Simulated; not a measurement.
# Na5K, r2SCAN: a self-consistent calculation at fixed positions

Program: an electronic-structure code (development build), plane waves with its own PAW datasets. The cell is a known structure type with other elements put in, at an estimated volume. It was generated, and needn't be a real material.

## Input

Lengths are in Å, energies in eV and positions fractional. Keys for the starting density, mixing and convergence are left out.

```yaml
crystal:
  lattice:
    - [5.945489, 0.0, 0.0]
    - [-2.972744, 5.148945, 0.0]
    - [0.0, 0.0, 4.807507]
  atoms:
    - { symbol: Na, position: [0.5, 0.0, 0.5] }
    - { symbol: Na, position: [0.5, 0.5, 0.5] }
    - { symbol: Na, position: [0.0, 0.5, 0.5] }
    - { symbol: Na, position: [0.3333, 0.6667, 0.0] }
    - { symbol: Na, position: [0.6666, 0.3333, 0.0] }
    - { symbol: K, position: [0.0, 0.0, 0.0] }
kpoints:
  mp_grid: { grid: [4, 4, 4], shift: [0.0, 0.0, 0.0] }
magnetization:
  spin_polarized: false
scf:
  occupations: { method: fermi_dirac }
  lower_state_search: "off"
hamiltonian:
  pseudopotentials: { kind: paw }
  xc: r2scan
basis:
  ecutwfc: 500
```

## Result

- Free energy: -8982.4747 eV per cell, -1497.0791 eV per atom (its zero depends on the PAW datasets)
- Energy extrapolated to zero smearing: -8982.4272 eV per cell
- Valence electrons: 54
- k-points at the start of the run: 21
- Spin: not polarised

Electrons near each atom are the smooth valence density's integral over a sphere (radii in Å: Na 1.40, K 1.40). The spheres may overlap, only waves up to 11 Å⁻¹ are summed, and the values aren't ionic charges.

| Atom | Electrons |
|---|---|
| Na 1 | 8.43 |
| Na 2 | 8.43 |
| Na 3 | 8.43 |
| Na 4 | 8.43 |
| Na 5 | 8.43 |
| K 6 | 7.89 |

Long-wave Fourier components of the smooth valence density, as its integral over the cell times exp(-iG·r), in electrons:

| h k l | d, Å | Re | Im |
|---|---|---|---|
| 0 1 0 | 5.149 | -8.69 | 0.00 |
| 1 0 0 | 5.149 | -8.69 | 0.00 |
| 1 -1 0 | 5.149 | -8.69 | 0.00 |
| 0 0 1 | 4.808 | -0.95 | 0.00 |
| 0 1 1 | 3.514 | 5.67 | 0.00 |
| 0 1 -1 | 3.514 | 5.67 | 0.00 |
| 1 0 1 | 3.514 | 5.66 | 0.00 |
| 1 0 -1 | 3.514 | 5.66 | 0.00 |
| 1 -1 1 | 3.514 | 5.66 | 0.00 |
| 1 -1 -1 | 3.514 | 5.66 | 0.00 |
| 1 1 0 | 2.973 | 11.6 | 0.00 |
| 1 -2 0 | 2.973 | 11.6 | 0.00 |
| 2 -1 0 | 2.973 | 11.6 | 0.01 |
| 0 2 0 | 2.575 | 16.7 | 0.00 |

This state isn't known to be the ground state.
